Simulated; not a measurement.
# Mg6O8, a composed functional: a self-consistent calculation at fixed positions

Program: an electronic-structure code (development build), plane waves with its own PAW datasets. The cell is a known structure type with other elements put in, then strained and with its atoms displaced. It was generated, and needn't be a real material.

## Input

Lengths are in Å, energies in eV and positions fractional. Keys for the starting density, mixing and convergence are left out.

```yaml
crystal:
  lattice:
    - [0.005446, 5.753926, 0.005237]
    - [5.756306, 0.005446, -0.001664]
    - [2.882225, 2.875441, -4.661358]
  atoms:
    - { symbol: Mg, position: [0.000695, 0.990774, 0.015592] }
    - { symbol: Mg, position: [0.733426, 0.237965, 0.521067] }
    - { symbol: Mg, position: [0.881912, 0.628638, 0.733427] }
    - { symbol: Mg, position: [0.360594, 0.629609, 0.248129] }
    - { symbol: Mg, position: [0.359932, 0.627106, 0.742529] }
    - { symbol: Mg, position: [0.366779, 0.128608, 0.254237] }
    - { symbol: O, position: [0.623216, 0.378739, 0.238315] }
    - { symbol: O, position: [0.130959, 0.373346, 0.755858] }
    - { symbol: O, position: [0.130885, 0.370957, 0.251097] }
    - { symbol: O, position: [0.120963, 0.872426, 0.739117] }
    - { symbol: O, position: [0.12612, 0.857494, 0.274973] }
    - { symbol: O, position: [0.621687, 0.383732, 0.766022] }
    - { symbol: O, position: [0.615776, 0.882083, 0.252935] }
    - { symbol: O, position: [0.623454, 0.875173, 0.743331] }
kpoints:
  mp_grid: { grid: [4, 4, 4], shift: [0.5, 0.5, 0.5] }
magnetization:
  spin_polarized: false
scf:
  occupations: { method: fermi_dirac }
  lower_state_search: "off"
hamiltonian:
  pseudopotentials: { kind: paw }
  xc:
    exchange: { pbe: { weight: 1.0, kappa: 1.049, mu: 0.2186 } }
    correlation: { pbe: { weight: 1.0, beta: 0.0413 } }
basis:
  ecutwfc: 420
```

## Result

- Free energy: -16129.8869 eV per cell, -1152.1348 eV per atom (its zero depends on the PAW datasets)
- Energy extrapolated to zero smearing: -16129.5921 eV per cell
- Valence electrons: 108
- k-points at the start of the run: 32
- Spin: not polarised

Electrons near each atom are the smooth valence density's integral over a sphere (radii in Å: Mg 1.40, O 0.95). The spheres may overlap, only waves up to 11 Å⁻¹ are summed, and the values aren't ionic charges.

| Atom | Electrons |
|---|---|
| Mg 1 | 10.17 |
| Mg 2 | 10.28 |
| Mg 3 | 9.86 |
| Mg 4 | 9.81 |
| Mg 5 | 9.81 |
| Mg 6 | 9.88 |
| O 7 | 5.60 |
| O 8 | 5.66 |
| O 9 | 5.64 |
| O 10 | 5.65 |
| O 11 | 5.72 |
| O 12 | 5.65 |
| O 13 | 5.63 |
| O 14 | 5.66 |

Long-wave Fourier components of the smooth valence density, as its integral over the cell times exp(-iG·r), in electrons:

| h k l | d, Å | Re | Im |
|---|---|---|---|
| 1 0 0 | 4.901 | -3.20 | -5.81 |
| 0 1 1 | 4.900 | -4.41 | -6.20 |
| 0 1 0 | 4.897 | -3.08 | 4.72 |
| 1 0 1 | 4.893 | -5.56 | 3.85 |
| 0 0 1 | 4.663 | -1.80 | 0.28 |
| 1 1 1 | 4.073 | 0.06 | -0.83 |
| 1 -1 0 | 4.066 | -1.40 | -0.82 |
| 1 1 0 | 3.069 | 14.2 | 3.52 |
| 1 -1 -1 | 3.067 | 14.5 | 1.68 |
| 1 1 2 | 3.066 | 14.6 | -2.30 |
| 1 -1 1 | 3.062 | 14.4 | -0.58 |
| 0 2 1 | 2.878 | 14.2 | 2.14 |
| 2 0 1 | 2.877 | 14.1 | 0.22 |
| 1 0 -1 | 2.737 | 17.1 | -15.1 |

This state isn't known to be the ground state.
